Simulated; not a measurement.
# Br6Cu4Cs2, r2SCAN with spin-orbit coupling: a self-consistent calculation at fixed positions

Program: an electronic-structure code (development build), plane waves with its own PAW datasets. The cell is a known structure type with other elements put in, then strained and with its atoms displaced. It was generated, and needn't be a real material.

## Input

Lengths are in Å, energies in eV and positions fractional. Keys for the starting density, mixing and convergence are left out.

```yaml
crystal:
  lattice:
    - [5.01243, 6.270178, 0.027723]
    - [5.080059, -6.324216, -0.011325]
    - [-0.009478, -0.018034, -5.804388]
  atoms:
    - { symbol: Br, position: [0.580977, 0.822139, 0.759334] }
    - { symbol: Br, position: [0.380184, 0.170753, 0.244667] }
    - { symbol: Br, position: [0.839515, 0.590705, 0.223291] }
    - { symbol: Br, position: [0.204841, 0.420706, 0.732626] }
    - { symbol: Br, position: [0.13003, 0.8815, 0.791264] }
    - { symbol: Br, position: [0.869616, 0.119042, 0.277141] }
    - { symbol: Cu, position: [0.851711, 0.845503, 0.00954] }
    - { symbol: Cu, position: [0.146565, 0.169505, 0.507324] }
    - { symbol: Cu, position: [0.155566, 0.147247, 0.010773] }
    - { symbol: Cu, position: [0.851437, 0.859905, 0.513456] }
    - { symbol: Cs, position: [0.695574, 0.31029, 0.765692] }
    - { symbol: Cs, position: [0.322995, 0.680027, 0.229994] }
kpoints:
  mp_grid: { grid: [3, 3, 3], shift: [0.0, 0.5, 0.5] }
magnetization:
  noncollinear: true
  spin_orbit: true
scf:
  occupations: { method: fermi_dirac }
hamiltonian:
  pseudopotentials: { kind: paw_fr }
  xc: r2scan
basis:
  ecutwfc: 500
```

## Result

- Free energy: -54611.4946 eV per cell, -4550.9579 eV per atom (its zero depends on the PAW datasets)
- Energy extrapolated to zero smearing: -54611.4945 eV per cell
- Valence electrons: 136
- k-points at the start of the run: 14
- Spin: spinor wavefunctions, with every site's spin moment under 0.01 μB

Electrons near each atom are the smooth valence density's integral over a sphere (radii in Å: Br 1.40, Cu 1.40, Cs 1.40). The spheres may overlap, only waves up to 11 Å⁻¹ are summed, and the values aren't ionic charges.

| Atom | Electrons |
|---|---|
| Br 1 | 6.14 |
| Br 2 | 6.25 |
| Br 3 | 6.12 |
| Br 4 | 6.13 |
| Br 5 | 6.15 |
| Br 6 | 6.16 |
| Cu 7 | 18.37 |
| Cu 8 | 18.43 |
| Cu 9 | 18.50 |
| Cu 10 | 18.23 |
| Cs 11 | 6.68 |
| Cs 12 | 6.70 |

Long-wave Fourier components of the smooth valence density, as its integral over the cell times exp(-iG·r), in electrons:

| h k l | d, Å | Re | Im |
|---|---|---|---|
| 0 1 0 | 7.917 | 39.7 | -1.05 |
| 1 0 0 | 7.834 | 40.5 | -1.96 |
| 1 -1 0 | 6.297 | 64.4 | 2.74 |
| 0 0 1 | 5.804 | 2.77 | 0.01 |
| 1 1 0 | 5.046 | -17.9 | 0.77 |
| 0 1 1 | 4.684 | -0.26 | 4.50 |
| 1 0 -1 | 4.678 | -0.44 | 0.42 |
| 0 1 -1 | 4.678 | 1.41 | 4.75 |
| 1 0 1 | 4.649 | -1.59 | -2.24 |
| 1 -1 -1 | 4.281 | 1.69 | -7.16 |
| 1 -1 1 | 4.255 | -2.92 | -8.21 |
| 0 2 0 | 3.958 | -28.2 | 0.80 |
| 2 0 0 | 3.917 | -29.3 | 3.23 |
| 1 -2 0 | 3.891 | 41.0 | 1.84 |

This state isn't known to be the ground state.
